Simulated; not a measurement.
# Zn2C3, a composed functional: a self-consistent calculation at fixed positions

Program: an electronic-structure code (development build), plane waves with its own PAW datasets. The cell is a known structure type with other elements put in, then strained and with its atoms displaced. It was generated, and needn't be a real material.

## Input

Lengths are in Å, energies in eV and positions fractional. Keys for the starting density, mixing and convergence are left out.

```yaml
crystal:
  lattice:
    - [2.393143, 2.323353, 0.011299]
    - [2.389665, -2.319778, -0.002329]
    - [-1.223804, -0.014922, -4.767079]
  atoms:
    - { symbol: Zn, position: [0.814058, 0.809204, 0.198885] }
    - { symbol: Zn, position: [0.204339, 0.187083, 0.800957] }
    - { symbol: C, position: [0.324387, 0.311358, 0.268798] }
    - { symbol: C, position: [0.708714, 0.700733, 0.740917] }
    - { symbol: C, position: [0.494032, 0.512164, 0.499743] }
kpoints:
  mp_grid: { grid: [6, 6, 4], shift: [0.0, 0.5, 0.5] }
magnetization:
  spin_polarized: false
scf:
  occupations: { method: cold, width: 0.219 }
  lower_state_search: "off"
hamiltonian:
  pseudopotentials: { kind: paw }
  xc: { exchange: r2scan, correlation: pbesol }
basis:
  ecutwfc: 500
```

## Result

- Free energy: -7414.6793 eV per cell, -1482.9359 eV per atom (its zero depends on the PAW datasets)
- Energy extrapolated to zero smearing: -7414.6804 eV per cell
- Valence electrons: 36
- k-points at the start of the run: 72
- Spin: not polarised

Electrons near each atom are the smooth valence density's integral over a sphere (radii in Å: Zn 1.40, C 1.06). The spheres may overlap, only waves up to 11 Å⁻¹ are summed, and the values aren't ionic charges.

| Atom | Electrons |
|---|---|
| Zn 1 | 11.21 |
| Zn 2 | 11.22 |
| C 3 | 4.42 |
| C 4 | 4.27 |
| C 5 | 4.83 |

Long-wave Fourier components of the smooth valence density, as its integral over the cell times exp(-iG·r), in electrons:

| h k l | d, Å | Re | Im |
|---|---|---|---|
| 0 0 1 | 4.765 | 2.72 | 0.04 |
| 0 1 0 | 3.279 | 2.35 | 0.32 |
| 1 0 0 | 3.279 | 1.62 | -0.23 |
| 1 0 -1 | 2.964 | -6.23 | 0.49 |
| 0 1 -1 | 2.950 | -5.82 | -0.35 |
| 0 1 1 | 2.506 | 13.4 | 0.34 |
| 1 0 1 | 2.498 | 13.4 | -0.29 |
| 0 0 2 | 2.382 | -13.6 | 0.24 |
| 1 1 -1 | 2.324 | -16.1 | 0.84 |
| 1 -1 0 | 2.321 | 19.3 | -1.05 |
| 1 1 0 | 2.315 | -11.7 | 0.83 |
| 1 0 -2 | 2.119 | -12.1 | 0.65 |
| 0 1 -2 | 2.109 | -12.4 | 0.03 |
| 1 -1 -1 | 2.092 | 2.21 | -0.35 |

This state isn't known to be the ground state.
